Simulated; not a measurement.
# F8S8Hg12P, LDA: a self-consistent calculation at fixed positions

Program: an electronic-structure code (development build), plane waves with its own PAW datasets. The cell is a crystal's, with a point defect. It was generated, and needn't be a real material.

## Input

Lengths are in Å, energies in eV and positions fractional. Keys for the starting density, mixing and convergence are left out.

```yaml
crystal:
  lattice:
    - [-0.054228, 8.301883, 8.341964]
    - [4.11848, -4.112766, 4.105692]
    - [4.148073, 4.100449, -4.147603]
  atoms:
    - { symbol: F, position: [0.034352, 0.048737, 0.035163] }
    - { symbol: F, position: [0.545354, 0.551725, 0.546923] }
    - { symbol: F, position: [0.247211, 0.722949, 0.167514] }
    - { symbol: F, position: [0.75995, 0.263528, 0.681787] }
    - { symbol: F, position: [0.214021, 0.300653, 0.803078] }
    - { symbol: F, position: [0.710148, 0.766106, 0.279961] }
    - { symbol: F, position: [0.991439, 0.444084, 0.520761] }
    - { symbol: F, position: [0.508681, 0.927997, 0.007953] }
    - { symbol: S, position: [0.286797, 0.276926, 0.294342] }
    - { symbol: S, position: [0.789007, 0.79606, 0.775227] }
    - { symbol: S, position: [0.24772, 0.755957, 0.673251] }
    - { symbol: S, position: [0.747213, 0.234666, 0.173232] }
    - { symbol: S, position: [0.444306, 0.042084, 0.546326] }
    - { symbol: S, position: [0.951659, 0.537012, 0.014287] }
    - { symbol: S, position: [0.99525, 0.902253, 0.486982] }
    - { symbol: S, position: [0.490272, 0.424464, 0.99561] }
    - { symbol: Hg, position: [0.119614, 0.474831, 0.202308] }
    - { symbol: Hg, position: [0.621698, 0.948647, 0.691434] }
    - { symbol: Hg, position: [0.370159, 0.553393, 0.800434] }
    - { symbol: Hg, position: [0.863127, 0.04617, 0.293913] }
    - { symbol: Hg, position: [0.165868, 0.085579, 0.410597] }
    - { symbol: Hg, position: [0.655752, 0.56625, 0.892522] }
    - { symbol: Hg, position: [0.082071, 0.651227, 0.840563] }
    - { symbol: Hg, position: [0.590949, 0.156813, 0.351224] }
    - { symbol: Hg, position: [0.284714, 0.051479, 0.971244] }
    - { symbol: Hg, position: [0.793323, 0.546413, 0.468073] }
    - { symbol: Hg, position: [0.472049, 0.699879, 0.285228] }
    - { symbol: Hg, position: [0.948987, 0.211699, 0.781492] }
    - { symbol: P, position: [0.443935, 0.388666, 0.453344] }
kpoints:
  mp_grid: { grid: [2, 3, 3], shift: [0.0, 0.5, 0.0] }
magnetization:
  spin_polarized: false
scf:
  occupations: { method: fermi_dirac, width: 0.047 }
  lower_state_search: "off"
hamiltonian:
  pseudopotentials: { kind: paw }
  xc: lda
total_charge: 1
basis:
  ecutwfc: 420
```

## Result

- Free energy: -176304.5845 eV per cell, -6079.4684 eV per atom (its zero depends on the PAW datasets)
- Energy extrapolated to zero smearing: -176304.5722 eV per cell
- Valence electrons: 348
- k-points at the start of the run: 10
- Spin: not polarised

Electrons near each atom are the smooth valence density's integral over a sphere (radii in Å: F 0.96, S 1.32, Hg 1.40, P 1.39). The spheres may overlap, only waves up to 11 Å⁻¹ are summed, and the values aren't ionic charges.

| Atom | Electrons |
|---|---|
| F 1 | 6.56 |
| F 2 | 6.78 |
| F 3 | 6.57 |
| F 4 | 6.59 |
| F 5 | 6.57 |
| F 6 | 6.57 |
| F 7 | 6.58 |
| F 8 | 6.57 |
| S 9 | 5.55 |
| S 10 | 5.26 |
| S 11 | 5.23 |
| S 12 | 5.34 |
| S 13 | 5.16 |
| S 14 | 5.34 |
| S 15 | 5.13 |
| S 16 | 5.35 |
| Hg 17 | 18.39 |
| Hg 18 | 18.49 |
| Hg 19 | 18.68 |
| Hg 20 | 18.58 |
| Hg 21 | 18.51 |
| Hg 22 | 18.46 |
| Hg 23 | 18.55 |
| Hg 24 | 18.68 |
| Hg 25 | 18.52 |
| Hg 26 | 18.53 |
| Hg 27 | 18.55 |
| Hg 28 | 18.50 |
| P 29 | 5.66 |

Long-wave Fourier components of the smooth valence density, as its integral over the cell times exp(-iG·r), in electrons:

| h k l | d, Å | Re | Im |
|---|---|---|---|
| 1 0 0 | 11.768 | -4.16 | 2.57 |
| 0 0 1 | 6.756 | -5.26 | 2.22 |
| 0 1 0 | 6.724 | -8.78 | -0.82 |
| 1 0 -1 | 5.886 | 7.27 | -36.7 |
| 2 0 0 | 5.884 | 0.59 | -28.1 |
| 1 -1 0 | 5.850 | 0.37 | 30.4 |
| 1 0 1 | 5.833 | 2.31 | -33.9 |
| 1 1 0 | 5.827 | 0.00 | -24.8 |
| 0 1 -1 | 5.822 | -3.16 | 34.3 |
| 1 1 -1 | 5.228 | -2.65 | -1.11 |
| 1 -1 1 | 5.208 | -2.17 | 1.01 |
| 2 0 -1 | 4.460 | 2.55 | -2.47 |
| 2 -1 0 | 4.439 | -13.5 | -5.09 |
| 2 1 0 | 4.418 | 0.83 | 4.83 |

This state isn't known to be the ground state.
